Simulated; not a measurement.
# EuPrS2, PBE: a self-consistent calculation at fixed positions

Program: an electronic-structure code (development build), plane waves with its own PAW datasets. The cell is a known structure type with other elements put in, then strained and with its atoms displaced. It was generated, and needn't be a real material.

## Input

Lengths are in Å, energies in eV and positions fractional. Keys for the starting density, mixing and convergence are left out.

```yaml
crystal:
  lattice:
    - [3.982271, 0.009018, -0.023231]
    - [-1.983325, 3.670691, -0.038787]
    - [-2.030352, 1.115787, 6.942058]
  atoms:
    - { symbol: Eu, position: [0.046678, 0.991671, 0.015389] }
    - { symbol: Pr, position: [0.485897, 0.524017, 0.486567] }
    - { symbol: S, position: [0.207966, 0.736964, 0.695629] }
    - { symbol: S, position: [0.726821, 0.244177, 0.277619] }
kpoints:
  mp_grid: { grid: [5, 5, 3], shift: [0.0, 0.0, 0.0] }
magnetization:
  spin_polarized: false
scf:
  occupations: { method: fermi_dirac }
  lower_state_search: "off"
hamiltonian:
  pseudopotentials: { kind: paw }
  xc: pbe
basis:
  ecutwfc: 420
```

## Result

- Free energy: -17505.6109 eV per cell, -4376.4027 eV per atom (its zero depends on the PAW datasets)
- Energy extrapolated to zero smearing: -17504.9799 eV per cell
- Valence electrons: 42
- k-points at the start of the run: 38
- Spin: not polarised

Electrons near each atom are the smooth valence density's integral over a sphere (radii in Å: Eu 1.40, Pr 1.40, S 1.32). The spheres may overlap, only waves up to 11 Å⁻¹ are summed, and the values aren't ionic charges.

| Atom | Electrons |
|---|---|
| Eu 1 | 14.72 |
| Pr 2 | 10.53 |
| S 3 | 5.40 |
| S 4 | 5.45 |

Long-wave Fourier components of the smooth valence density, as its integral over the cell times exp(-iG·r), in electrons:

| h k l | d, Å | Re | Im |
|---|---|---|---|
| 0 0 1 | 6.945 | 1.37 | -2.59 |
| 0 1 0 | 3.636 | 3.98 | 1.68 |
| 0 0 2 | 3.472 | 11.6 | -1.96 |
| 1 -1 -1 | 3.445 | 5.28 | -3.60 |
| 1 0 0 | 3.445 | 4.01 | -3.67 |
| 0 1 1 | 3.434 | 11.2 | -1.85 |
| 1 0 -1 | 3.348 | 10.7 | -2.82 |
| 1 -1 0 | 3.317 | 9.90 | -2.94 |
| 0 1 -1 | 3.044 | 20.6 | -0.02 |
| 1 -1 -2 | 2.898 | 19.0 | -1.15 |
| 1 0 1 | 2.877 | 18.2 | -1.27 |
| 0 1 2 | 2.717 | 6.10 | -0.81 |
| 1 0 -2 | 2.716 | 5.91 | -0.42 |
| 1 -1 1 | 2.682 | 4.58 | -4.97 |

This state isn't known to be the ground state.
